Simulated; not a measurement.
# Zn4S4, r2SCAN: a self-consistent calculation at fixed positions

Program: an electronic-structure code (development build), plane waves with its own PAW datasets. The cell is a known structure type with other elements put in, then strained and with its atoms displaced. It was generated, and needn't be a real material.

## Input

Lengths are in Å, energies in eV and positions fractional. Keys for the starting density, mixing and convergence are left out.

```yaml
crystal:
  lattice:
    - [4.006846, 0.04631, -0.02764]
    - [0.113881, 9.856806, 0.141535]
    - [-0.024185, 0.050361, 3.546824]
  atoms:
    - { symbol: Zn, position: [0.096828, 0.112259, 0.315869] }
    - { symbol: Zn, position: [0.928157, 0.865566, 0.737416] }
    - { symbol: Zn, position: [0.579455, 0.384835, 0.753331] }
    - { symbol: Zn, position: [0.361308, 0.602224, 0.195095] }
    - { symbol: S, position: [0.499991, 0.84871, 0.261807] }
    - { symbol: S, position: [0.489697, 0.153034, 0.760949] }
    - { symbol: S, position: [0.941722, 0.645609, 0.755406] }
    - { symbol: S, position: [0.960327, 0.359151, 0.210948] }
kpoints:
  mp_grid: { grid: [5, 2, 5], shift: [0.5, 0.5, 0.5] }
magnetization:
  spin_polarized: false
scf:
  occupations: { method: methfessel_paxton, width: 0.0183 }
  lower_state_search: "off"
hamiltonian:
  pseudopotentials: { kind: paw }
  xc: r2scan
basis:
  ecutwfc: 500
```

## Result

- Free energy: -16927.7012 eV per cell, -2115.9626 eV per atom (its zero depends on the PAW datasets)
- Energy extrapolated to zero smearing: -16927.7012 eV per cell
- Valence electrons: 72
- k-points at the start of the run: 25
- Spin: not polarised

Electrons near each atom are the smooth valence density's integral over a sphere (radii in Å: Zn 1.40, S 1.32). The spheres may overlap, only waves up to 11 Å⁻¹ are summed, and the values aren't ionic charges.

| Atom | Electrons |
|---|---|
| Zn 1 | 11.11 |
| Zn 2 | 11.27 |
| Zn 3 | 11.32 |
| Zn 4 | 11.08 |
| S 5 | 5.31 |
| S 6 | 5.38 |
| S 7 | 5.45 |
| S 8 | 5.39 |

Long-wave Fourier components of the smooth valence density, as its integral over the cell times exp(-iG·r), in electrons:

| h k l | d, Å | Re | Im |
|---|---|---|---|
| 0 1 0 | 9.852 | -1.93 | 0.48 |
| 0 2 0 | 4.926 | -0.59 | 0.48 |
| 1 0 0 | 4.006 | 1.51 | -1.97 |
| 1 1 0 | 3.741 | 13.9 | 2.63 |
| 1 -1 0 | 3.681 | 13.5 | -3.62 |
| 0 0 1 | 3.546 | -0.20 | 1.40 |
| 0 1 1 | 3.367 | -7.08 | 2.34 |
| 0 1 -1 | 3.306 | -5.55 | 2.87 |
| 0 3 0 | 3.284 | -4.10 | -1.68 |
| 1 2 0 | 3.144 | -20.6 | -4.29 |
| 1 -2 0 | 3.073 | 17.2 | -1.50 |
| 0 2 1 | 2.918 | -21.6 | -3.30 |
| 0 2 -1 | 2.839 | 22.0 | 3.85 |
| 1 0 -1 | 2.674 | 12.6 | 0.72 |

This state isn't known to be the ground state.
